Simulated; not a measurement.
# RbScRh2, PBE: a self-consistent calculation at fixed positions

Program: an electronic-structure code (development build), plane waves with its own PAW datasets. The cell is a known structure type with other elements put in, at an estimated volume. It was generated, and needn't be a real material.

## Input

Lengths are in Å, energies in eV and positions fractional. Keys for the starting density, mixing and convergence are left out.

```yaml
crystal:
  lattice:
    - [3.749889, 0.0, 0.0]
    - [-1.874945, 3.247503, 0.0]
    - [0.0, -2.164999, 7.124327]
  atoms:
    - { symbol: Rb, position: [0.0, 0.0, 0.0] }
    - { symbol: Sc, position: [0.5, 0.0, 0.5] }
    - { symbol: Rh, position: [0.23113, 0.46226, 0.69339], spin: 1, spin_axis: [1.0, 0.0, 0.0] }
    - { symbol: Rh, position: [0.76887, 0.53774, 0.30661], spin: 1, spin_axis: [-0.5, 0.86602, 0.0] }
kpoints:
  mp_grid: { grid: [6, 6, 3], shift: [0.0, 0.5, 0.0] }
magnetization:
  noncollinear: true
  spin_orbit: false
scf:
  occupations: { method: fermi_dirac, width: 0.0215 }
hamiltonian:
  pseudopotentials: { kind: paw }
  xc: pbe
basis:
  ecutwfc: 420
```

## Result

- Free energy: -18207.3384 eV per cell, -4551.8346 eV per atom (its zero depends on the PAW datasets)
- Energy extrapolated to zero smearing: -18207.3360 eV per cell
- Valence electrons: 54
- k-points at the start of the run: 33
- Spin: spinor wavefunctions, with every site's spin moment under 0.01 μB

Electrons near each atom are the smooth valence density's integral over a sphere (radii in Å: Rb 1.40, Sc 1.40, Rh 1.40). The spheres may overlap, only waves up to 11 Å⁻¹ are summed, and the values aren't ionic charges.

| Atom | Electrons |
|---|---|
| Rb 1 | 7.58 |
| Sc 2 | 9.95 |
| Rh 3 | 16.23 |
| Rh 4 | 16.23 |

Long-wave Fourier components of the smooth valence density, as its integral over the cell times exp(-iG·r), in electrons:

| h k l | d, Å | Re | Im |
|---|---|---|---|
| 0 0 1 | 7.124 | -13.1 | 0.00 |
| 0 0 2 | 3.562 | -6.28 | 0.00 |
| 0 1 -1 | 3.211 | 0.52 | 0.00 |
| 1 -1 0 | 3.211 | 0.52 | 0.00 |
| 1 0 0 | 3.211 | 0.52 | 0.00 |
| 0 1 0 | 3.107 | -10.7 | 0.00 |
| 1 0 -1 | 3.107 | -10.7 | 0.00 |
| 1 -1 1 | 3.107 | -10.7 | 0.00 |
| 0 1 -2 | 2.775 | 27.4 | 0.00 |
| 1 0 1 | 2.775 | 27.5 | 0.00 |
| 1 -1 -1 | 2.775 | 27.5 | 0.00 |
| 0 1 1 | 2.586 | 8.33 | 0.00 |
| 1 0 -2 | 2.586 | 8.34 | 0.00 |
| 1 -1 2 | 2.586 | 8.34 | 0.00 |

This state isn't known to be the ground state.
